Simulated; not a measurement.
# As2Co2Li4Fe2P2, PBE: a self-consistent calculation at fixed positions

Program: an electronic-structure code (development build), plane waves with its own PAW datasets. The cell is a stack of two films. It was generated, and needn't be a real material.

## Input

Lengths are in Å, energies in eV and positions fractional. Keys for the starting density, mixing and convergence are left out.

```yaml
crystal:
  lattice:
    - [3.842998, -0.028466, 0.012461]
    - [-0.028466, 3.836126, 0.004778]
    - [0.043045, 0.016506, 13.259612]
  atoms:
    - { symbol: As, position: [0.832687, 0.636297, 0.17002] }
    - { symbol: As, position: [0.306673, 0.158476, 0.435821] }
    - { symbol: Co, position: [0.315579, 0.643297, 0.061512] }
    - { symbol: Co, position: [0.803424, 0.148506, 0.062351] }
    - { symbol: Li, position: [0.809559, 0.641544, 0.394515] }
    - { symbol: Li, position: [0.309829, 0.158917, 0.230465] }
    - { symbol: Fe, position: [0.12565, 0.168324, 0.741173] }
    - { symbol: Fe, position: [0.6426, 0.631617, 0.739912] }
    - { symbol: Li, position: [0.63739, 0.168867, 0.624495] }
    - { symbol: Li, position: [0.136819, 0.680628, 0.850642] }
    - { symbol: P, position: [0.624055, 0.153849, 0.847281] }
    - { symbol: P, position: [0.137885, 0.676187, 0.626283] }
kpoints:
  mp_grid: { grid: [5, 5, 2], shift: [0.5, 0.5, 0.5] }
magnetization:
  spin_polarized: false
scf:
  occupations: { method: fermi_dirac }
  lower_state_search: "off"
hamiltonian:
  pseudopotentials: { kind: paw }
  xc: pbe
basis:
  ecutwfc: 420
```

## Result

- Free energy: -31256.5884 eV per cell, -2604.7157 eV per atom (its zero depends on the PAW datasets)
- Energy extrapolated to zero smearing: -31256.3607 eV per cell
- Valence electrons: 118
- k-points at the start of the run: 25
- Spin: not polarised

Electrons near each atom are the smooth valence density's integral over a sphere (radii in Å: As 1.40, Co 1.39, Li 1.40, Fe 1.40, P 1.39). The spheres may overlap, only waves up to 11 Å⁻¹ are summed, and the values aren't ionic charges.

| Atom | Electrons |
|---|---|
| As 1 | 14.21 |
| As 2 | 13.77 |
| Co 3 | 16.46 |
| Co 4 | 16.46 |
| Li 5 | 2.58 |
| Li 6 | 2.64 |
| Fe 7 | 15.97 |
| Fe 8 | 15.96 |
| Li 9 | 3.10 |
| Li 10 | 3.15 |
| P 11 | 4.61 |
| P 12 | 4.48 |

Long-wave Fourier components of the smooth valence density, as its integral over the cell times exp(-iG·r), in electrons:

| h k l | d, Å | Re | Im |
|---|---|---|---|
| 0 0 1 | 13.259 | 19.7 | 7.09 |
| 0 0 2 | 6.630 | -8.83 | -25.9 |
| 0 0 3 | 4.420 | -1.51 | -59.1 |
| 1 0 0 | 3.843 | 1.56 | 0.28 |
| 0 1 0 | 3.836 | -3.74 | -2.95 |
| 1 0 1 | 3.697 | 7.42 | 11.4 |
| 0 1 1 | 3.687 | -3.39 | 12.7 |
| 1 0 -1 | 3.684 | 1.29 | 15.1 |
| 0 1 -1 | 3.682 | -12.3 | 8.90 |
| 1 0 2 | 3.334 | 7.18 | -16.4 |
| 0 1 2 | 3.324 | 19.5 | 2.51 |
| 0 1 -2 | 3.317 | -2.96 | -16.6 |
| 1 0 -2 | 3.315 | -19.5 | -4.46 |
| 0 0 4 | 3.315 | 11.4 | -1.07 |

This state isn't known to be the ground state.
